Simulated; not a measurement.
# B4Ta10Si2, revPBE: a self-consistent calculation at fixed positions

Program: an electronic-structure code (development build), plane waves with its own PAW datasets. The cell is a known structure type with other elements put in, then strained and with its atoms displaced. It was generated, and needn't be a real material.

## Input

Lengths are in Å, energies in eV and positions fractional. Keys for the starting density, mixing and convergence are left out.

```yaml
crystal:
  lattice:
    - [0.059289, 6.183622, -0.061538]
    - [6.303332, 0.059289, 0.029981]
    - [3.153471, 3.178598, -5.873172]
  atoms:
    - { symbol: B, position: [0.916622, 0.380741, 0.985332] }
    - { symbol: B, position: [0.387256, 0.161909, 0.001719] }
    - { symbol: B, position: [0.149643, 0.619467, 0.992183] }
    - { symbol: B, position: [0.631829, 0.880291, 0.987924] }
    - { symbol: Ta, position: [0.00739, 0.007226, 0.001828] }
    - { symbol: Ta, position: [0.50476, 0.498321, 0.000656] }
    - { symbol: Ta, position: [0.823999, 0.329516, 0.660369] }
    - { symbol: Ta, position: [0.300816, 0.489379, 0.72382] }
    - { symbol: Ta, position: [0.51759, 0.992536, 0.73207] }
    - { symbol: Ta, position: [0.961953, 0.782215, 0.738098] }
    - { symbol: Ta, position: [0.663471, 0.527445, 0.289871] }
    - { symbol: Ta, position: [0.183145, 0.687372, 0.293398] }
    - { symbol: Ta, position: [0.994976, 0.170821, 0.28198] }
    - { symbol: Ta, position: [0.504714, 0.048792, 0.270661] }
    - { symbol: Si, position: [0.206996, 0.246345, 0.530378] }
    - { symbol: Si, position: [0.751685, 0.747853, 0.514386] }
kpoints:
  mp_grid: { grid: [4, 3, 3], shift: [0.0, 0.0, 0.0] }
magnetization:
  spin_polarized: false
scf:
  occupations: { method: tetrahedron }
  lower_state_search: "off"
hamiltonian:
  pseudopotentials: { kind: paw }
  xc: revpbe
basis:
  ecutwfc: 420
```

## Result

- Free energy: -101320.1507 eV per cell, -6332.5094 eV per atom (its zero depends on the PAW datasets)
- Valence electrons: 150
- k-points at the start of the run: 19
- Spin: not polarised

Electrons near each atom are the smooth valence density's integral over a sphere (radii in Å: B 1.15, Ta 1.40, Si 1.40). The spheres may overlap, only waves up to 11 Å⁻¹ are summed, and the values aren't ionic charges.

| Atom | Electrons |
|---|---|
| B 1 | 3.08 |
| B 2 | 3.04 |
| B 3 | 2.92 |
| B 4 | 3.03 |
| Ta 5 | 11.49 |
| Ta 6 | 11.69 |
| Ta 7 | 11.63 |
| Ta 8 | 11.52 |
| Ta 9 | 11.46 |
| Ta 10 | 11.44 |
| Ta 11 | 11.22 |
| Ta 12 | 11.38 |
| Ta 13 | 11.41 |
| Ta 14 | 11.27 |
| Si 15 | 4.01 |
| Si 16 | 4.06 |

Long-wave Fourier components of the smooth valence density, as its integral over the cell times exp(-iG·r), in electrons:

| h k l | d, Å | Re | Im |
|---|---|---|---|
| 0 0 1 | 5.856 | 6.97 | 0.32 |
| 0 1 0 | 5.573 | -2.79 | -1.03 |
| 0 1 1 | 5.527 | 0.72 | -0.84 |
| 1 0 1 | 5.513 | -4.42 | -2.29 |
| 1 0 0 | 5.423 | 0.87 | 2.48 |
| 1 1 1 | 4.456 | -4.85 | -5.24 |
| 1 -1 0 | 4.372 | 0.31 | 0.90 |
| 1 1 2 | 3.559 | 9.88 | -6.84 |
| 1 -1 1 | 3.539 | 12.4 | -1.62 |
| 1 1 0 | 3.534 | 11.9 | 3.14 |
| 1 -1 -1 | 3.469 | 17.4 | 1.20 |
| 0 1 -1 | 3.334 | 5.08 | 4.05 |
| 1 0 2 | 3.331 | 6.37 | -0.28 |
| 0 1 2 | 3.304 | -8.15 | -2.08 |

This state isn't known to be the ground state.
